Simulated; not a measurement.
# Ca2Mo2O8, PBE: a self-consistent calculation at fixed positions

Program: an electronic-structure code (development build), plane waves with its own PAW datasets. The cell matches entry 9009632 of the Crystallography Open Database, at 0.981 times its volume per atom.

## Input

Lengths are in Å, energies in eV and positions fractional. Keys for the starting density, mixing and convergence are left out.

```yaml
crystal:
  lattice:
    - [0.0, 5.187799, 0.0]
    - [5.187799, 0.0, 0.0]
    - [2.593899, 2.593899, -5.675086]
  atoms:
    - { symbol: Ca, position: [0.875, 0.625, 0.75] }
    - { symbol: Ca, position: [0.125, 0.375, 0.25] }
    - { symbol: Mo, position: [0.375, 0.125, 0.75] }
    - { symbol: Mo, position: [0.625, 0.875, 0.25] }
    - { symbol: O, position: [0.2158, 0.3579, 0.5822] }
    - { symbol: O, position: [0.8579, 0.202, 0.0822] }
    - { symbol: O, position: [0.702, 0.0599, 0.5822] }
    - { symbol: O, position: [0.5599, 0.7158, 0.0822] }
    - { symbol: O, position: [0.7842, 0.6421, 0.4178] }
    - { symbol: O, position: [0.1421, 0.798, 0.9178] }
    - { symbol: O, position: [0.298, 0.9401, 0.4178] }
    - { symbol: O, position: [0.4401, 0.2842, 0.9178] }
kpoints:
  mp_grid: { grid: [4, 4, 3], shift: [0.0, 0.0, 0.5] }
magnetization:
  spin_polarized: false
scf:
  occupations: { method: fermi_dirac }
  lower_state_search: "off"
hamiltonian:
  pseudopotentials: { kind: paw }
  xc: pbe
basis:
  ecutwfc: 420
```

## Result

- Free energy: -18095.9066 eV per cell, -1507.9922 eV per atom (its zero depends on the PAW datasets)
- Energy extrapolated to zero smearing: -18095.9066 eV per cell
- Valence electrons: 96
- k-points at the start of the run: 26
- Spin: not polarised

Electrons near each atom are the smooth valence density's integral over a sphere (radii in Å: Ca 1.40, Mo 1.40, O 0.95). The spheres may overlap, only waves up to 11 Å⁻¹ are summed, and the values aren't ionic charges.

| Atom | Electrons |
|---|---|
| Ca 1 | 8.49 |
| Ca 2 | 8.49 |
| Mo 3 | 14.54 |
| Mo 4 | 14.54 |
| O 5 | 5.78 |
| O 6 | 5.78 |
| O 7 | 5.78 |
| O 8 | 5.78 |
| O 9 | 5.78 |
| O 10 | 5.78 |
| O 11 | 5.78 |
| O 12 | 5.78 |

Long-wave Fourier components of the smooth valence density, as its integral over the cell times exp(-iG·r), in electrons:

| h k l | d, Å | Re | Im |
|---|---|---|---|
| 0 1 0 | 4.718 | 8.32 | 0.00 |
| 0 1 1 | 4.718 | 8.32 | 0.00 |
| 1 0 0 | 4.718 | -8.32 | 0.00 |
| 1 0 1 | 4.718 | 8.32 | 0.00 |
| 1 1 0 | 3.081 | -27.3 | 0.00 |
| 1 1 2 | 3.081 | 27.3 | 0.00 |
| 1 -1 1 | 3.081 | 27.3 | 0.00 |
| 1 -1 -1 | 3.081 | -27.3 | 0.00 |
| 0 1 2 | 3.057 | -9.74 | 0.00 |
| 0 1 -1 | 3.057 | -9.74 | 0.00 |
| 1 0 2 | 3.057 | 9.74 | 0.00 |
| 1 0 -1 | 3.057 | -9.74 | 0.00 |
| 0 0 2 | 2.837 | -7.26 | 0.00 |
| 0 2 1 | 2.594 | 1.87 | 0.00 |

This state isn't known to be the ground state.
